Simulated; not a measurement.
# Mo8Sc8, PBE: a self-consistent calculation at fixed positions

Program: an electronic-structure code (development build), plane waves with its own PAW datasets. The cell is a slab in vacuum. It was generated, and needn't be a real material.

## Input

Lengths are in Å, energies in eV and positions fractional. Keys for the starting density, mixing and convergence are left out.

```yaml
crystal:
  lattice:
    - [8.139504, 0.0, 0.0]
    - [0.000616, 5.240255, 0.0]
    - [0.0, 0.0, 23.593612]
  atoms:
    - { symbol: Mo, position: [0.124562, 0.276541, 0.032013] }
    - { symbol: Mo, position: [0.738263, 0.284014, 0.188066] }
    - { symbol: Mo, position: [0.371985, 0.236392, 0.346403] }
    - { symbol: Mo, position: [0.938192, 0.343189, 0.513873] }
    - { symbol: Mo, position: [0.497157, 0.769817, 0.137494] }
    - { symbol: Mo, position: [0.111407, 0.742339, 0.291272] }
    - { symbol: Mo, position: [0.767745, 0.755916, 0.451835] }
    - { symbol: Mo, position: [0.339909, 0.815972, 0.598224] }
    - { symbol: Sc, position: [0.632045, 0.230596, 0.034918] }
    - { symbol: Sc, position: [0.225794, 0.264765, 0.188125] }
    - { symbol: Sc, position: [0.814242, 0.237138, 0.338311] }
    - { symbol: Sc, position: [0.469446, 0.340124, 0.510664] }
    - { symbol: Sc, position: [0.977641, 0.774149, 0.125517] }
    - { symbol: Sc, position: [0.589908, 0.803627, 0.298399] }
    - { symbol: Sc, position: [0.233085, 0.757694, 0.440047] }
    - { symbol: Sc, position: [0.860341, 0.813344, 0.610965] }
kpoints:
  mp_grid: { grid: [3, 4, 1], shift: [0.5, 0.5, 0.0] }
magnetization:
  spin_polarized: false
scf:
  occupations: { method: fermi_dirac }
  lower_state_search: "off"
hamiltonian:
  pseudopotentials: { kind: paw }
  xc: pbe
basis:
  ecutwfc: 420
```

## Result

- Free energy: -56684.3350 eV per cell, -3542.7709 eV per atom (its zero depends on the PAW datasets)
- Energy extrapolated to zero smearing: -56683.3488 eV per cell
- Valence electrons: 200
- k-points at the start of the run: 6
- Spin: not polarised

Electrons near each atom are the smooth valence density's integral over a sphere (radii in Å: Mo 1.40, Sc 1.40). The spheres may overlap, only waves up to 11 Å⁻¹ are summed, and the values aren't ionic charges.

| Atom | Electrons |
|---|---|
| Mo 1 | 12.05 |
| Mo 2 | 11.97 |
| Mo 3 | 12.03 |
| Mo 4 | 12.03 |
| Mo 5 | 11.99 |
| Mo 6 | 11.97 |
| Mo 7 | 12.01 |
| Mo 8 | 12.06 |
| Sc 9 | 9.12 |
| Sc 10 | 9.09 |
| Sc 11 | 9.15 |
| Sc 12 | 9.12 |
| Sc 13 | 9.11 |
| Sc 14 | 9.18 |
| Sc 15 | 9.10 |
| Sc 16 | 9.14 |

Long-wave Fourier components of the smooth valence density, as its integral over the cell times exp(-iG·r), in electrons:

| h k l | d, Å | Re | Im |
|---|---|---|---|
| 0 0 1 | 23.594 | -37.8 | -81.9 |
| 0 0 2 | 11.797 | 21.6 | -27.6 |
| 1 0 0 | 8.139 | 0.45 | 1.89 |
| 0 0 3 | 7.864 | -7.33 | 0.18 |
| 1 0 1 | 7.694 | 2.55 | 2.30 |
| 1 0 -1 | 7.694 | -1.32 | -5.76 |
| 1 0 2 | 6.699 | 7.90 | 0.14 |
| 1 0 -2 | 6.699 | 4.66 | 3.99 |
| 0 0 4 | 5.898 | -4.52 | -22.0 |
| 1 0 3 | 5.656 | 3.01 | -10.8 |
| 1 0 -3 | 5.656 | -4.73 | -12.0 |
| 0 1 0 | 5.240 | 0.42 | 1.53 |
| 0 1 1 | 5.116 | -6.58 | -23.2 |
| 0 1 -1 | 5.116 | 10.8 | -25.1 |

This state isn't known to be the ground state.
